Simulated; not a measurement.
# CaSi6, HSE06: a self-consistent calculation at fixed positions

Program: an electronic-structure code (development build), plane waves with its own PAW datasets. The cell is a known structure type with other elements put in, at an estimated volume, with no exact symmetry. It was generated, and needn't be a real material.

## Input

Lengths are in Å, energies in eV and positions fractional. Keys for the starting density, mixing and convergence are left out.

```yaml
crystal:
  lattice:
    - [4.97542299, 0.02057885, 0.03401144]
    - [0.02057885, 4.90816655, 0.04964171]
    - [0.03401144, 0.04964171, 4.93727969]
  atoms:
    - { symbol: Ca, position: [0.511662, 0.499219, 0.484163] }
    - { symbol: Si, position: [0.039066, 0.000424, 0.301159] }
    - { symbol: Si, position: [0.978545, 0.998759, 0.712079] }
    - { symbol: Si, position: [0.332074, 0.987251, 0.991119] }
    - { symbol: Si, position: [0.729612, 0.983167, 0.039575] }
    - { symbol: Si, position: [0.985246, 0.278928, 0.993886] }
    - { symbol: Si, position: [0.018758, 0.72215, 0.03125] }
kpoints:
  mp_grid: { grid: [2, 3, 2], shift: [0, 0, 0] }
magnetization:
  spin_polarized: false
scf:
  occupations: { method: fermi_dirac }
hamiltonian:
  pseudopotentials: { kind: paw }
  xc: hse06
basis:
  ecutwfc: 420
```

## Result

The hybrid ran on the mesh above. Its free energy and density were then corrected to a 4×4×4 mesh, by adding the change that a PBE run showed between the two meshes.

- Free energy: -5619.3082 eV per cell, -802.7583 eV per atom (its zero depends on the PAW datasets)
- Valence electrons: 34
- k-points at the start of the run: 8
- Spin: not polarised

Electrons near each atom are the smooth valence density's integral over a sphere (radii in Å: Ca 1.40, Si 1.40). The spheres may overlap, only waves up to 11 Å⁻¹ are summed, and the values aren't ionic charges.

| Atom | Electrons |
|---|---|
| Ca 1 | 8.27 |
| Si 2 | 5.10 |
| Si 3 | 4.88 |
| Si 4 | 4.65 |
| Si 5 | 5.36 |
| Si 6 | 4.90 |
| Si 7 | 5.13 |

Long-wave Fourier components of the smooth valence density, as its integral over the cell times exp(-iG·r), in electrons:

| h k l | d, Å | Re | Im |
|---|---|---|---|
| 1 0 0 | 4.975 | 0.98 | 0.58 |
| 0 0 1 | 4.936 | 1.22 | -1.62 |
| 0 1 0 | 4.907 | 1.88 | 0.47 |
| 1 0 1 | 3.528 | 7.46 | 0.21 |
| 0 1 1 | 3.516 | 8.44 | 0.69 |
| 1 1 0 | 3.508 | 8.19 | -0.44 |
| 1 0 -1 | 3.480 | 7.61 | -0.65 |
| 1 -1 0 | 3.480 | 7.54 | -0.35 |
| 0 1 -1 | 3.446 | 7.49 | -0.06 |
| 1 1 1 | 2.892 | -6.29 | 0.00 |
| 1 -1 -1 | 2.850 | -6.27 | 1.14 |
| 1 -1 1 | 2.838 | -6.92 | 0.11 |
| 1 1 -1 | 2.828 | -6.31 | 0.95 |
| 2 0 0 | 2.487 | 6.29 | -0.47 |

This state isn't known to be the ground state.
